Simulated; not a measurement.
# C3H3, a composed functional: a self-consistent calculation at fixed positions

Program: an electronic-structure code (development build), plane waves with its own PAW datasets. The system is an isolated atom, molecule or cluster in a periodic box.

## Input

Lengths are in Å, energies in eV and positions fractional. Keys for the starting density, mixing and convergence are left out.

```yaml
crystal:
  lattice:
    - [10.673124, 0.0, 0.0]
    - [0.0, 11.127003, 0.0]
    - [0.0, 0.0, 11.893284]
  atoms:
    - { symbol: C, position: [0.466974661, 0.587454322, 0.630028155], spin: 1.0 }
    - { symbol: C, position: [0.498030212, 0.539581759, 0.543124171] }
    - { symbol: C, position: [0.511716581, 0.488626277, 0.428000154] }
    - { symbol: H, position: [0.576860601, 0.412545678, 0.436221992] }
    - { symbol: H, position: [0.423139399, 0.44234199, 0.403864224] }
    - { symbol: H, position: [0.545062888, 0.542486429, 0.369971845] }
kpoints:
  mp_grid: { grid: [1, 1, 1], shift: [0.0, 0.0, 0.0] }
magnetization:
  spin_polarized: true
scf:
  occupations: { method: fermi_dirac }
hamiltonian:
  pseudopotentials: { kind: paw }
  xc: { exchange: { b88: 0.64, pbe: 0.36 }, correlation: lda }
basis:
  ecutwfc: 420
```

## Result

- Free energy: -814.9357 eV per cell, -135.8226 eV per atom (its zero depends on the PAW datasets)
- Energy extrapolated to zero smearing: -814.9195 eV per cell
- Valence electrons: 15
- k-points at the start of the run: 1
- Spin: collinear
- Total spin moment of the cell: about 1.0 μB

Electrons near each atom are the smooth valence density's integral over a sphere (radii in Å: C 1.06, H 0.66). The spheres may overlap, only waves up to 11 Å⁻¹ are summed, and the values aren't ionic charges. The spin moments are the program's own, from other spheres that don't overlap.

| Atom | Electrons | Spin moment, μB |
|---|---|---|
| C 1 | 4.06 | 0.21 |
| C 2 | 4.52 | 0.06 |
| C 3 | 4.73 | 0.00 |
| H 4 | 0.86 | 0.01 |
| H 5 | 0.85 | 0.00 |
| H 6 | 1.03 | 0.00 |

Long-wave Fourier components of the smooth valence density, as its integral over the cell times exp(-iG·r), in electrons:

| h k l | d, Å | Re | Im |
|---|---|---|---|
| 0 0 1 | 11.893 | -12.2 | 0.72 |
| 0 1 0 | 11.127 | -13.4 | 2.20 |
| 1 0 0 | 10.673 | -14.0 | -0.38 |
| 0 1 1 | 8.125 | 8.97 | -1.80 |
| 0 1 -1 | 8.125 | 13.0 | -1.20 |
| 1 0 1 | 7.944 | 12.2 | -0.54 |
| 1 0 -1 | 7.944 | 10.5 | 0.83 |
| 1 1 0 | 7.702 | 13.0 | -1.84 |
| 1 -1 0 | 7.702 | 12.1 | 2.37 |
| 1 1 1 | 6.465 | -9.48 | 2.00 |
| 1 1 -1 | 6.465 | -11.8 | 0.73 |
| 1 -1 1 | 6.465 | -12.5 | -1.58 |
| 1 -1 -1 | 6.465 | -7.39 | -1.51 |
| 0 0 2 | 5.947 | 5.74 | -0.36 |

This state isn't known to be the ground state.
